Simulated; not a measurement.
# La2Ni2As2O2, PBE: a self-consistent calculation at fixed positions

Program: an electronic-structure code (development build), plane waves with its own PAW datasets. The cell is a known structure type with other elements put in, at an estimated volume. It was generated, and needn't be a real material.

## Input

Lengths are in Å, energies in eV and positions fractional. Keys for the starting density, mixing and convergence are left out.

```yaml
crystal:
  lattice:
    - [4.066227, 0.0, 0.0]
    - [0.0, 4.066227, 0.0]
    - [0.0, 0.0, 8.807825]
  atoms:
    - { symbol: La, position: [0.25, 0.25, 0.14154] }
    - { symbol: La, position: [0.75, 0.75, 0.85846] }
    - { symbol: Ni, position: [0.75, 0.25, 0.5] }
    - { symbol: Ni, position: [0.25, 0.75, 0.5] }
    - { symbol: As, position: [0.25, 0.25, 0.6512] }
    - { symbol: As, position: [0.75, 0.75, 0.3488] }
    - { symbol: O, position: [0.75, 0.25, 0.0] }
    - { symbol: O, position: [0.25, 0.75, 0.0] }
kpoints:
  mp_grid: { grid: [5, 5, 2], shift: [0.0, 0.0, 0.5] }
magnetization:
  spin_polarized: false
scf:
  occupations: { method: fermi_dirac }
  lower_state_search: "off"
hamiltonian:
  pseudopotentials: { kind: paw }
  xc: pbe
basis:
  ecutwfc: 420
```

## Result

- Free energy: -35036.6994 eV per cell, -4379.5874 eV per atom (its zero depends on the PAW datasets)
- Energy extrapolated to zero smearing: -35036.6197 eV per cell
- Valence electrons: 100
- k-points at the start of the run: 6
- Spin: not polarised

Electrons near each atom are the smooth valence density's integral over a sphere (radii in Å: La 1.40, Ni 1.38, As 1.40, O 0.95). The spheres may overlap, only waves up to 11 Å⁻¹ are summed, and the values aren't ionic charges.

| Atom | Electrons |
|---|---|
| La 1 | 8.30 |
| La 2 | 8.30 |
| Ni 3 | 17.60 |
| Ni 4 | 17.60 |
| As 5 | 14.16 |
| As 6 | 14.16 |
| O 7 | 5.70 |
| O 8 | 5.70 |

Long-wave Fourier components of the smooth valence density, as its integral over the cell times exp(-iG·r), in electrons:

| h k l | d, Å | Re | Im |
|---|---|---|---|
| 0 0 1 | 8.808 | -27.5 | 0.00 |
| 0 0 2 | 4.404 | 31.4 | 0.00 |
| 0 1 1 | 3.692 | 10.0 | 0.00 |
| 0 1 -1 | 3.692 | -10.0 | 0.00 |
| 1 0 1 | 3.692 | 10.0 | 0.00 |
| 1 0 -1 | 3.692 | -10.0 | 0.00 |
| 0 1 2 | 2.987 | -26.8 | 0.00 |
| 0 1 -2 | 2.987 | 26.8 | 0.00 |
| 1 0 2 | 2.987 | -26.8 | 0.00 |
| 1 0 -2 | 2.987 | 26.8 | 0.00 |
| 0 0 3 | 2.936 | -5.77 | 0.00 |
| 1 1 0 | 2.875 | 8.47 | 0.00 |
| 1 -1 0 | 2.875 | -8.47 | 0.00 |
| 1 1 1 | 2.733 | -10.8 | 0.00 |

This state isn't known to be the ground state.
